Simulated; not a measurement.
# Nb, PBE: a self-consistent calculation at fixed positions

Program: an electronic-structure code (development build), plane waves with its own PAW datasets. The system is an isolated atom, molecule or cluster in a periodic box.

## Input

Lengths are in Å, energies in eV and positions fractional. Keys for the starting density, mixing and convergence are left out.

```yaml
crystal:
  lattice:
    - [10.721876, 0.0, 0.0]
    - [0.0, 11.410196, 0.0]
    - [0.0, 0.0, 10.914256]
  atoms:
    - { symbol: Nb, position: [0.5, 0.5, 0.5], spin: 5.0 }
kpoints:
  mp_grid: { grid: [1, 1, 1], shift: [0.0, 0.0, 0.0] }
magnetization:
  spin_polarized: true
scf:
  occupations: { method: fermi_dirac }
hamiltonian:
  pseudopotentials: { kind: paw }
  xc: pbe
basis:
  ecutwfc: 420
```

## Result

- Free energy: -4545.4593 eV per cell, -4545.4593 eV per atom (its zero depends on the PAW datasets)
- Energy extrapolated to zero smearing: -4545.3342 eV per cell
- Valence electrons: 13
- k-points at the start of the run: 1
- Spin: collinear
- Total spin moment of the cell: about 5.0 μB

Electrons near each atom are the smooth valence density's integral over a sphere (radii in Å: Nb 1.40). The spheres may overlap, only waves up to 11 Å⁻¹ are summed, and the values aren't ionic charges. The spin moments are the program's own, from other spheres that don't overlap.

| Atom | Electrons | Spin moment, μB |
|---|---|---|
| Nb 1 | 11.09 | 5.00 |

Long-wave Fourier components of the smooth valence density, as its integral over the cell times exp(-iG·r), in electrons:

| h k l | d, Å | Re | Im |
|---|---|---|---|
| 0 1 0 | 11.410 | -12.3 | 0.00 |
| 0 0 1 | 10.914 | -12.2 | 0.00 |
| 1 0 0 | 10.722 | -12.2 | 0.00 |
| 0 1 1 | 7.887 | 11.6 | 0.00 |
| 0 1 -1 | 7.887 | 11.6 | 0.00 |
| 1 1 0 | 7.814 | 11.6 | 0.00 |
| 1 -1 0 | 7.814 | 11.6 | 0.00 |
| 1 0 1 | 7.649 | 11.5 | 0.00 |
| 1 0 -1 | 7.649 | 11.5 | 0.00 |
| 1 1 1 | 6.353 | -10.9 | 0.00 |
| 1 1 -1 | 6.353 | -10.9 | 0.00 |
| 1 -1 1 | 6.353 | -10.9 | 0.00 |
| 1 -1 -1 | 6.353 | -10.9 | 0.00 |
| 0 2 0 | 5.705 | 10.5 | 0.00 |

This state isn't known to be the ground state.
